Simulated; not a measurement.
# NaO2Rh, HSE06: a self-consistent calculation at fixed positions

Program: an electronic-structure code (development build), plane waves with its own PAW datasets. The cell is strained, with displaced atoms. It was generated, and needn't be a real material.

## Input

Lengths are in Å, energies in eV and positions fractional. Keys for the starting density, mixing and convergence are left out.

```yaml
crystal:
  lattice:
    - [3.192469, -0.029468, -0.034643]
    - [-1.621755, 2.624114, 0.080475]
    - [-0.040882, -1.617716, 5.140239]
  atoms:
    - { symbol: Na, position: [0.041678, 0.019517, 0.979449], spin: 0.0 }
    - { symbol: O, position: [0.185286, 0.438347, 0.704189], spin: 0.0 }
    - { symbol: O, position: [0.756793, 0.521168, 0.287808], spin: 0.0 }
    - { symbol: Rh, position: [0.495536, 0.014752, 0.522873], spin: 1.0 }
kpoints:
  mp_grid: { grid: [4, 4, 2], shift: [0, 0, 0] }
magnetization:
  spin_polarized: true
scf:
  occupations: { method: fermi_dirac }
hamiltonian:
  pseudopotentials: { kind: paw }
  xc: hse06
basis:
  ecutwfc: 420
```

## Result

The hybrid ran on the mesh above. Its free energy and density were then corrected to a 7×7×4 mesh, by adding the change that a PBE run showed between the two meshes.

- Free energy: -9025.1421 eV per cell, -2256.2855 eV per atom (its zero depends on the PAW datasets)
- Valence electrons: 38
- k-points at the start of the run: 20
- Spin: collinear, with every site's spin moment under 0.01 μB

Electrons near each atom are the smooth valence density's integral over a sphere (radii in Å: Na 1.40, O 0.95, Rh 1.40). The spheres may overlap, only waves up to 11 Å⁻¹ are summed, and the values aren't ionic charges.

| Atom | Electrons |
|---|---|
| Na 1 | 8.62 |
| O 2 | 5.78 |
| O 3 | 5.65 |
| Rh 4 | 16.56 |

Long-wave Fourier components of the smooth valence density, as the integral over the cell of the density times exp(-iG·r), in electrons:

| h k l | d, Å | Re | Im |
|---|---|---|---|
| 0 0 1 | 5.177 | -9.08 | 2.94 |
| 1 -1 0 | 2.723 | -3.05 | -2.05 |
| 1 0 0 | 2.663 | -1.63 | -1.61 |
| 0 0 2 | 2.588 | 7.87 | -1.39 |
| 1 -1 1 | 2.553 | 7.63 | -0.91 |
| 0 1 -1 | 2.551 | -3.12 | -2.02 |
| 1 0 -1 | 2.545 | 6.90 | -2.04 |
| 0 1 0 | 2.507 | 7.54 | -2.57 |
| 1 -1 -1 | 2.288 | 20.2 | 0.79 |
| 1 0 1 | 2.224 | 19.4 | -0.41 |
| 0 1 -2 | 2.118 | 18.5 | -0.16 |
| 0 1 1 | 2.045 | 1.70 | 2.11 |
| 1 0 -2 | 2.031 | -0.12 | -4.59 |
| 1 -1 2 | 2.014 | 1.42 | 2.04 |

This state isn't known to be the ground state.
